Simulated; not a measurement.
# Ag2Cu4Se8Ta2, r2SCAN: a self-consistent calculation at fixed positions

Program: an electronic-structure code (development build), plane waves with its own PAW datasets. The cell is a known structure type with other elements put in, then strained and with its atoms displaced. It was generated, and needn't be a real material.

## Input

Lengths are in Å, energies in eV and positions fractional. Keys for the starting density, mixing and convergence are left out.

```yaml
crystal:
  lattice:
    - [-7.478326, -0.0361, 0.072518]
    - [-0.05357, -0.022079, 5.517116]
    - [0.017572, 9.282173, 2.721833]
  atoms:
    - { symbol: Ag, position: [0.750306, 0.46245, 0.627505] }
    - { symbol: Ag, position: [0.255994, 0.086653, 0.360512] }
    - { symbol: Cu, position: [0.998017, 0.536289, 0.00066] }
    - { symbol: Cu, position: [0.487174, 0.498178, 0.989961] }
    - { symbol: Se, position: [0.743227, 0.021049, 0.435944] }
    - { symbol: Se, position: [0.247447, 0.46691, 0.585116] }
    - { symbol: Ta, position: [0.747156, 0.387439, 0.222916] }
    - { symbol: Ta, position: [0.260112, 0.618852, 0.786648] }
    - { symbol: Se, position: [0.989373, 0.878624, 0.784701] }
    - { symbol: Se, position: [0.00566, 0.640107, 0.2157] }
    - { symbol: Se, position: [0.51941, 0.862553, 0.777543] }
    - { symbol: Se, position: [0.490623, 0.657411, 0.216363] }
    - { symbol: Cu, position: [0.757067, 0.893548, 0.215781] }
    - { symbol: Cu, position: [0.258977, 0.092935, 0.768166] }
    - { symbol: Se, position: [0.760426, 0.271937, 0.014804] }
    - { symbol: Se, position: [0.2533, 0.263631, 0.996956] }
kpoints:
  mp_grid: { grid: [3, 4, 2], shift: [0.5, 0.0, 0.0] }
magnetization:
  spin_polarized: false
scf:
  occupations: { method: fermi_dirac }
  lower_state_search: "off"
hamiltonian:
  pseudopotentials: { kind: paw }
  xc: r2scan
total_charge: -1
basis:
  ecutwfc: 500
```

## Result

- Free energy: -105441.8977 eV per cell, -6590.1186 eV per atom (its zero depends on the PAW datasets)
- Energy extrapolated to zero smearing: -105441.8293 eV per cell
- Valence electrons: 269
- k-points at the start of the run: 14
- Spin: not polarised

Electrons near each atom are the smooth valence density's integral over a sphere (radii in Å: Ag 1.40, Cu 1.40, Se 1.40, Ta 1.40). The spheres may overlap, only waves up to 11 Å⁻¹ are summed, and the values aren't ionic charges.

| Atom | Electrons |
|---|---|
| Ag 1 | 17.77 |
| Ag 2 | 17.74 |
| Cu 3 | 18.98 |
| Cu 4 | 19.03 |
| Se 5 | 15.11 |
| Se 6 | 15.25 |
| Ta 7 | 11.57 |
| Ta 8 | 11.63 |
| Se 9 | 15.22 |
| Se 10 | 15.32 |
| Se 11 | 15.29 |
| Se 12 | 15.21 |
| Cu 13 | 18.87 |
| Cu 14 | 18.95 |
| Se 15 | 15.51 |
| Se 16 | 15.40 |

Long-wave Fourier components of the smooth valence density, as its integral over the cell times exp(-iG·r), in electrons:

| h k l | d, Å | Re | Im |
|---|---|---|---|
| 0 0 1 | 9.293 | 39.0 | 1.11 |
| 1 0 0 | 7.477 | -1.35 | 0.14 |
| 1 0 -1 | 5.853 | -38.8 | 0.90 |
| 1 0 1 | 5.799 | 42.7 | -4.38 |
| 0 1 0 | 5.300 | -23.5 | 3.19 |
| 0 1 1 | 5.277 | -29.4 | -0.39 |
| 0 0 2 | 4.646 | -25.7 | -5.38 |
| 1 1 0 | 4.368 | -14.4 | 2.23 |
| 1 1 1 | 4.344 | 15.7 | 7.79 |
| 1 -1 0 | 4.281 | 12.8 | -3.10 |
| 1 -1 -1 | 4.280 | -10.8 | -4.02 |
| 0 1 -1 | 4.136 | -37.6 | -1.99 |
| 0 1 2 | 4.104 | -44.7 | -3.00 |
| 1 0 -2 | 3.963 | -26.0 | 6.30 |

This state isn't known to be the ground state.
